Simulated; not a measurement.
# As4Cs4H8O16, a composed functional: a self-consistent calculation at fixed positions

Program: an electronic-structure code (development build), plane waves with its own PAW datasets. The cell is disordered. It was generated, and needn't be a real material.

## Input

Lengths are in Å, energies in eV and positions fractional. Keys for the starting density, mixing and convergence are left out.

```yaml
crystal:
  lattice:
    - [9.081125, 0.320263, -0.719511]
    - [1.124845, 6.855068, -0.946964]
    - [1.097271, 0.731648, 9.020683]
  atoms:
    - { symbol: As, position: [0.568647, 0.638147, 0.854499] }
    - { symbol: As, position: [0.163799, 0.211592, 0.090094] }
    - { symbol: As, position: [0.974748, 0.308501, 0.594992] }
    - { symbol: As, position: [0.200861, 0.20973, 0.383775] }
    - { symbol: Cs, position: [0.099822, 0.622478, 0.858989] }
    - { symbol: Cs, position: [0.550404, 0.15595, 0.954779] }
    - { symbol: Cs, position: [0.040831, 0.722359, 0.368765] }
    - { symbol: Cs, position: [0.554253, 0.862077, 0.510255] }
    - { symbol: H, position: [0.668605, 0.508684, 0.041257] }
    - { symbol: H, position: [0.618032, 0.751079, 0.05525] }
    - { symbol: H, position: [0.96283, 0.382592, 0.196751] }
    - { symbol: H, position: [0.220481, 0.978557, 0.527428] }
    - { symbol: H, position: [0.785785, 0.517418, 0.148778] }
    - { symbol: H, position: [0.856767, 0.715828, 0.648048] }
    - { symbol: H, position: [0.866099, 0.912336, 0.720611] }
    - { symbol: H, position: [0.810354, 0.465844, 0.46511] }
    - { symbol: O, position: [0.493629, 0.712604, 0.189348] }
    - { symbol: O, position: [0.487985, 0.444264, 0.243826] }
    - { symbol: O, position: [0.247181, 0.259649, 0.632817] }
    - { symbol: O, position: [0.570649, 0.317407, 0.541372] }
    - { symbol: O, position: [0.972759, 0.218926, 0.923667] }
    - { symbol: O, position: [0.803415, 0.440755, 0.897814] }
    - { symbol: O, position: [0.387267, 0.388974, 0.429086] }
    - { symbol: O, position: [0.687657, 0.415323, 0.334218] }
    - { symbol: O, position: [0.078582, 0.060922, 0.751012] }
    - { symbol: O, position: [0.713131, 0.852899, 0.185816] }
    - { symbol: O, position: [0.352855, 0.874857, 0.811218] }
    - { symbol: O, position: [0.830215, 0.071473, 0.569351] }
    - { symbol: O, position: [0.839878, 0.265121, 0.105806] }
    - { symbol: O, position: [0.315679, 0.915615, 0.256599] }
    - { symbol: O, position: [0.316316, 0.626438, 0.12613] }
    - { symbol: O, position: [0.291912, 0.88785, 0.03695] }
kpoints:
  mp_grid: { grid: [2, 3, 2], shift: [0.0, 0.0, 0.0] }
magnetization:
  spin_polarized: false
scf:
  occupations: { method: fermi_dirac }
  lower_state_search: "off"
hamiltonian:
  pseudopotentials: { kind: paw }
  xc: { exchange: r2scan, correlation: pbe }
basis:
  ecutwfc: 500
```

## Result

- Free energy: -51349.3591 eV per cell, -1604.6675 eV per atom (its zero depends on the PAW datasets)
- Energy extrapolated to zero smearing: -51349.0325 eV per cell
- Valence electrons: 200
- k-points at the start of the run: 8
- Spin: not polarised

Electrons near each atom are the smooth valence density's integral over a sphere (radii in Å: As 1.40, Cs 1.40, H 0.66, O 0.95). The spheres may overlap, only waves up to 11 Å⁻¹ are summed, and the values aren't ionic charges.

| Atom | Electrons |
|---|---|
| As 1 | 13.49 |
| As 2 | 13.51 |
| As 3 | 13.46 |
| As 4 | 13.63 |
| Cs 5 | 6.70 |
| Cs 6 | 6.70 |
| Cs 7 | 6.69 |
| Cs 8 | 6.69 |
| H 9 | 0.45 |
| H 10 | 0.46 |
| H 11 | 0.46 |
| H 12 | 0.46 |
| H 13 | 0.38 |
| H 14 | 0.51 |
| H 15 | 0.41 |
| H 16 | 0.48 |
| O 17 | 5.19 |
| O 18 | 5.18 |
| O 19 | 5.32 |
| O 20 | 5.15 |
| O 21 | 5.24 |
| O 22 | 5.32 |
| O 23 | 5.21 |
| O 24 | 5.18 |
| O 25 | 5.26 |
| O 26 | 5.29 |
| O 27 | 5.29 |
| O 28 | 5.31 |
| O 29 | 5.25 |
| O 30 | 5.29 |
| O 31 | 5.24 |
| O 32 | 5.23 |

Long-wave Fourier components of the smooth valence density, as its integral over the cell times exp(-iG·r), in electrons:

| h k l | d, Å | Re | Im |
|---|---|---|---|
| 0 0 1 | 9.098 | 5.40 | -8.64 |
| 1 0 0 | 8.909 | -2.39 | -18.7 |
| 0 1 0 | 6.855 | -6.51 | -28.2 |
| 1 0 1 | 6.542 | -22.5 | 11.8 |
| 1 0 -1 | 6.203 | 4.96 | -13.1 |
| 1 1 0 | 6.074 | -0.04 | -53.4 |
| 0 1 -1 | 5.600 | -1.23 | 18.0 |
| 0 1 1 | 5.358 | -1.97 | 21.3 |
| 1 1 -1 | 5.062 | 2.47 | -22.0 |
| 1 1 1 | 5.041 | 16.8 | -17.0 |
| 1 -1 0 | 4.960 | 16.8 | 18.3 |
| 0 0 2 | 4.549 | 8.50 | 1.03 |
| 1 -1 1 | 4.475 | -16.3 | -7.08 |
| 2 0 0 | 4.455 | 2.35 | -14.6 |

This state isn't known to be the ground state.
